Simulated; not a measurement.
# Cr4As2, a composed functional: a self-consistent calculation at fixed positions

Program: an electronic-structure code (development build), plane waves with its own PAW datasets. The cell is disordered. It was generated, and needn't be a real material.

## Input

Lengths are in Å, energies in eV and positions fractional. Keys for the starting density, mixing and convergence are left out.

```yaml
crystal:
  lattice:
    - [4.078408, 0.734141, -0.450474]
    - [0.788599, 5.09707, 0.052447]
    - [-0.268721, -0.377882, 4.536559]
  atoms:
    - { symbol: Cr, position: [0.582996, 0.848894, 0.217013] }
    - { symbol: Cr, position: [0.183646, 0.511814, 0.333098] }
    - { symbol: Cr, position: [0.749495, 0.508109, 0.650778] }
    - { symbol: Cr, position: [0.068195, 0.029945, 0.467717] }
    - { symbol: As, position: [0.691957, 0.357207, 0.111351] }
    - { symbol: As, position: [0.053076, 0.812896, 0.910114] }
kpoints:
  mp_grid: { grid: [5, 4, 4], shift: [0.5, 0.0, 0.5] }
magnetization:
  spin_polarized: false
scf:
  occupations: { method: fermi_dirac, width: 0.0675 }
  lower_state_search: "off"
hamiltonian:
  pseudopotentials: { kind: paw }
  xc: { exchange: { b88: 0.21, rpbe: 0.79 }, correlation: lda }
basis:
  ecutwfc: 420
```

## Result

- Free energy: -23427.8351 eV per cell, -3904.6392 eV per atom (its zero depends on the PAW datasets)
- Energy extrapolated to zero smearing: -23427.7723 eV per cell
- Valence electrons: 86
- k-points at the start of the run: 40
- Spin: not polarised

Electrons near each atom are the smooth valence density's integral over a sphere (radii in Å: Cr 1.40, As 1.40). The spheres may overlap, only waves up to 11 Å⁻¹ are summed, and the values aren't ionic charges.

| Atom | Electrons |
|---|---|
| Cr 1 | 13.66 |
| Cr 2 | 13.75 |
| Cr 3 | 13.67 |
| Cr 4 | 13.63 |
| As 5 | 14.62 |
| As 6 | 14.47 |

Long-wave Fourier components of the smooth valence density, as the integral over the cell of the density times exp(-iG·r), in electrons:

| h k l | d, Å | Re | Im |
|---|---|---|---|
| 0 1 0 | 4.881 | -8.17 | 10.7 |
| 0 0 1 | 4.485 | -1.68 | -15.6 |
| 1 0 0 | 3.893 | 11.7 | 8.91 |
| 1 1 0 | 3.654 | 13.2 | -6.11 |
| 0 1 -1 | 3.343 | 3.54 | 5.43 |
| 0 1 1 | 3.263 | -1.99 | 4.09 |
| 1 0 -1 | 3.210 | -3.31 | -2.45 |
| 1 1 -1 | 3.105 | 1.27 | 3.06 |
| 1 0 1 | 2.728 | -9.54 | 17.1 |
| 1 -1 0 | 2.663 | -0.19 | -11.7 |
| 1 1 1 | 2.621 | 9.01 | 14.7 |
| 1 2 0 | 2.442 | -3.92 | -10.5 |
| 0 2 0 | 2.440 | 12.7 | 17.3 |
| 1 -1 -1 | 2.395 | -28.5 | -14.1 |

This state isn't known to be the ground state. Spin polarisation was switched off, and a magnetic state may lie much lower.
